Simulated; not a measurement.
# TlSi2, r2SCAN: a self-consistent calculation at fixed positions

Program: an electronic-structure code (development build), plane waves with its own PAW datasets. The cell is a crystal's, with a point defect. It was generated, and needn't be a real material.

## Input

Lengths are in Å, energies in eV and positions fractional. Keys for the starting density, mixing and convergence are left out.

```yaml
crystal:
  lattice:
    - [3.955904, 0.138442, 0.019475]
    - [-1.858057, 3.306687, -0.069082]
    - [0.020629, -0.072586, 4.157136]
  atoms:
    - { symbol: Tl, position: [0.943539, 0.939093, 0.002627] }
    - { symbol: Si, position: [0.301399, 0.572206, 0.470533] }
    - { symbol: Si, position: [0.679549, 0.312413, 0.499417] }
kpoints:
  mp_grid: { grid: [5, 5, 4], shift: [0.5, 0.0, 0.0] }
magnetization:
  spin_polarized: false
scf:
  occupations: { method: fermi_dirac, width: 0.0563 }
  lower_state_search: "off"
hamiltonian:
  pseudopotentials: { kind: paw }
  xc: r2scan
basis:
  ecutwfc: 500
```

## Result

- Free energy: -12734.4269 eV per cell, -4244.8090 eV per atom (its zero depends on the PAW datasets)
- Energy extrapolated to zero smearing: -12734.4213 eV per cell
- Valence electrons: 21
- k-points at the start of the run: 51
- Spin: not polarised

Electrons near each atom are the smooth valence density's integral over a sphere (radii in Å: Tl 1.40, Si 1.40). The spheres may overlap, only waves up to 11 Å⁻¹ are summed, and the values aren't ionic charges.

| Atom | Electrons |
|---|---|
| Tl 1 | 11.40 |
| Si 2 | 3.71 |
| Si 3 | 3.72 |

Long-wave Fourier components of the smooth valence density, as its integral over the cell times exp(-iG·r), in electrons:

| h k l | d, Å | Re | Im |
|---|---|---|---|
| 0 0 1 | 4.155 | 4.99 | -0.53 |
| 1 0 0 | 3.517 | 6.39 | 2.73 |
| 0 1 0 | 3.368 | 5.34 | 2.19 |
| 1 -1 0 | 3.306 | 6.56 | 0.12 |
| 1 0 -1 | 2.695 | 6.40 | 2.19 |
| 1 0 1 | 2.674 | 6.14 | 2.08 |
| 0 1 -1 | 2.663 | 6.45 | 2.58 |
| 1 -1 1 | 2.622 | 6.55 | -0.41 |
| 0 1 1 | 2.572 | 6.24 | 2.49 |
| 1 -1 -1 | 2.553 | 6.07 | -0.23 |
| 0 0 2 | 2.078 | 4.37 | -0.08 |
| 1 1 0 | 2.014 | 2.81 | 2.56 |
| 2 -1 0 | 1.974 | 3.32 | 1.23 |
| 1 -2 0 | 1.895 | 2.91 | -1.20 |

This state isn't known to be the ground state.
